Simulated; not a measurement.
# Au2TmIn, r2SCAN: a self-consistent calculation at fixed positions

Program: an electronic-structure code (development build), plane waves with its own PAW datasets. The cell matches entry 1510433 of the Crystallography Open Database, at 1.038 times its volume per atom.

## Input

Lengths are in Å, energies in eV and positions fractional. Keys for the starting density, mixing and convergence are left out.

```yaml
crystal:
  lattice:
    - [0.0, 3.470397, 3.470397]
    - [3.470397, 0.0, 3.470397]
    - [3.470397, 3.470397, 0.0]
  atoms:
    - { symbol: Au, position: [0.25, 0.25, 0.25] }
    - { symbol: Au, position: [0.75, 0.75, 0.75] }
    - { symbol: Tm, position: [0.5, 0.5, 0.5] }
    - { symbol: In, position: [0.0, 0.0, 0.0] }
kpoints:
  mp_grid: { grid: [5, 5, 5], shift: [0.0, 0.0, 0.0] }
magnetization:
  spin_polarized: false
scf:
  occupations: { method: fermi_dirac, width: 0.0332 }
  lower_state_search: "off"
hamiltonian:
  pseudopotentials: { kind: paw }
  xc: r2scan
basis:
  ecutwfc: 500
```

## Result

- Free energy: -44863.5047 eV per cell, -11215.8762 eV per atom (its zero depends on the PAW datasets)
- Energy extrapolated to zero smearing: -44863.4673 eV per cell
- Valence electrons: 74
- k-points at the start of the run: 10
- Spin: not polarised

Electrons near each atom are the smooth valence density's integral over a sphere (radii in Å: Au 1.40, Tm 1.40, In 1.40). The spheres may overlap, only waves up to 11 Å⁻¹ are summed, and the values aren't ionic charges.

| Atom | Electrons |
|---|---|
| Au 1 | 17.90 |
| Au 2 | 17.90 |
| Tm 3 | 20.91 |
| In 4 | 11.40 |

Long-wave Fourier components of the smooth valence density, as its integral over the cell times exp(-iG·r), in electrons:

| h k l | d, Å | Re | Im |
|---|---|---|---|
| 0 0 1 | 4.007 | -8.81 | 0.00 |
| 0 1 0 | 4.007 | -8.81 | 0.00 |
| 1 0 0 | 4.007 | -8.81 | 0.00 |
| 1 1 1 | 4.007 | -8.81 | 0.00 |
| 0 1 1 | 3.470 | -0.85 | 0.00 |
| 1 0 1 | 3.470 | -0.85 | 0.00 |
| 1 1 0 | 3.470 | -0.85 | 0.00 |
| 0 1 -1 | 2.454 | 39.0 | 0.00 |
| 1 0 -1 | 2.454 | 39.0 | 0.00 |
| 1 1 2 | 2.454 | 39.0 | 0.00 |
| 1 2 1 | 2.454 | 39.0 | 0.00 |
| 1 -1 0 | 2.454 | 39.0 | 0.00 |
| 2 1 1 | 2.454 | 39.0 | 0.00 |
| 0 1 2 | 2.093 | -7.12 | 0.00 |

A later search on this cell and these settings reached a state 4.0 meV per atom lower, so the state above isn't the ground state.
